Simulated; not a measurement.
# Sr2Ni6O12, PBE +U: a self-consistent calculation at fixed positions

Program: an electronic-structure code (development build), plane waves with its own PAW datasets. The cell is a known structure type with other elements put in, at an estimated volume. It was generated, and needn't be a real material.

## Input

Lengths are in Å, energies in eV and positions fractional. Keys for the starting density, mixing and convergence are left out.

```yaml
crystal:
  lattice:
    - [0.0, 6.17523996, 2.17965285]
    - [-5.34791329, -3.08761899, 2.17965285]
    - [5.34791329, -3.08761899, 2.17965285]
  atoms:
    - { symbol: Sr, position: [0.39355, 0.39355, 0.39355] }
    - { symbol: Sr, position: [0.89355, 0.89355, 0.89355] }
    - { symbol: Ni, position: [0.388, 0.8983, 0.8982], spin: -2.0 }
    - { symbol: Ni, position: [0.888, 0.3983, 0.3982], spin: -2.0 }
    - { symbol: Ni, position: [0.3982, 0.888, 0.3983], spin: 2.0 }
    - { symbol: Ni, position: [0.8982, 0.388, 0.8983], spin: 2.0 }
    - { symbol: Ni, position: [0.3983, 0.3982, 0.888], spin: -2.0 }
    - { symbol: Ni, position: [0.8983, 0.8982, 0.388], spin: 0.0 }
    - { symbol: O, position: [0.12375, 0.63885, 0.89975] }
    - { symbol: O, position: [0.62375, 0.13885, 0.39975] }
    - { symbol: O, position: [0.39975, 0.62375, 0.13885] }
    - { symbol: O, position: [0.89975, 0.12375, 0.63885] }
    - { symbol: O, position: [0.13885, 0.39975, 0.62375] }
    - { symbol: O, position: [0.63885, 0.89975, 0.12375] }
    - { symbol: O, position: [0.13885, 0.62375, 0.39975] }
    - { symbol: O, position: [0.63885, 0.12375, 0.89975] }
    - { symbol: O, position: [0.12375, 0.89975, 0.63885] }
    - { symbol: O, position: [0.62375, 0.39975, 0.13885] }
    - { symbol: O, position: [0.39975, 0.13885, 0.62375] }
    - { symbol: O, position: [0.89975, 0.63885, 0.12375] }
kpoints:
  mp_grid: { grid: [4, 4, 4], shift: [0.0, 0.0, 0.0] }
magnetization:
  spin_polarized: true
scf:
  occupations: { method: fermi_dirac }
  lower_state_search: "off"
hamiltonian:
  pseudopotentials: { kind: paw }
  xc: pbe
  hubbard:
    projectors: all-electron-ortho-atomic
    sites: [{ species: Ni, l: d, u_eff: 3.53 }]
basis:
  ecutwfc: 420
```

## Result

- Free energy: -48899.8528 eV per cell, -2444.9926 eV per atom (its zero depends on the PAW datasets)
- Valence electrons: 200
- Spin: collinear
- Total spin moment of the cell: about -12.9 μB

Electrons near each atom are the smooth valence density's integral over a sphere (radii in Å: Sr 1.40, Ni 1.38, O 0.95). The spheres may overlap, only waves up to 11 Å⁻¹ are summed, and the values aren't ionic charges. The spin moments are the program's own, from other spheres that don't overlap.

| Atom | Electrons | Spin moment, μB |
|---|---|---|
| Sr 1 | 8.09 | -0.01 |
| Sr 2 | 8.09 | -0.01 |
| Ni 3 | 18.42 | -0.81 |
| Ni 4 | 18.42 | -0.81 |
| Ni 5 | 18.42 | -0.81 |
| Ni 6 | 18.42 | -0.81 |
| Ni 7 | 18.42 | -0.81 |
| Ni 8 | 18.42 | -0.81 |
| O 9 | 5.56 | -0.57 |
| O 10 | 5.56 | -0.57 |
| O 11 | 5.56 | -0.57 |
| O 12 | 5.56 | -0.57 |
| O 13 | 5.56 | -0.57 |
| O 14 | 5.56 | -0.57 |
| O 15 | 5.56 | -0.57 |
| O 16 | 5.56 | -0.57 |
| O 17 | 5.56 | -0.57 |
| O 18 | 5.56 | -0.57 |
| O 19 | 5.56 | -0.57 |
| O 20 | 5.56 | -0.57 |

Long-wave Fourier components of the smooth valence density, as its integral over the cell times exp(-iG·r), in electrons:

| h k l | d, Å | Re | Im |
|---|---|---|---|
| 1 0 -1 | 5.348 | -37.3 | 0.04 |
| 1 -1 0 | 5.348 | -37.3 | -0.04 |
| 0 1 -1 | 5.348 | -37.3 | -0.04 |
| 2 -1 -1 | 3.088 | -6.15 | 2.30 |
| 1 1 -2 | 3.088 | -6.15 | -2.30 |
| 1 -2 1 | 3.088 | -6.15 | -2.30 |
| 1 0 1 | 3.083 | -0.49 | 2.00 |
| 1 1 0 | 3.083 | -0.49 | 2.00 |
| 0 1 1 | 3.083 | -0.49 | 2.00 |
| 2 0 -2 | 2.674 | 68.4 | 0.00 |
| 2 -2 0 | 2.674 | 68.4 | 0.00 |
| 0 2 -2 | 2.674 | 68.4 | 0.00 |
| 2 0 0 | 2.671 | 23.2 | 65.4 |
| 0 0 2 | 2.671 | 23.2 | 65.4 |

This state isn't known to be the ground state.
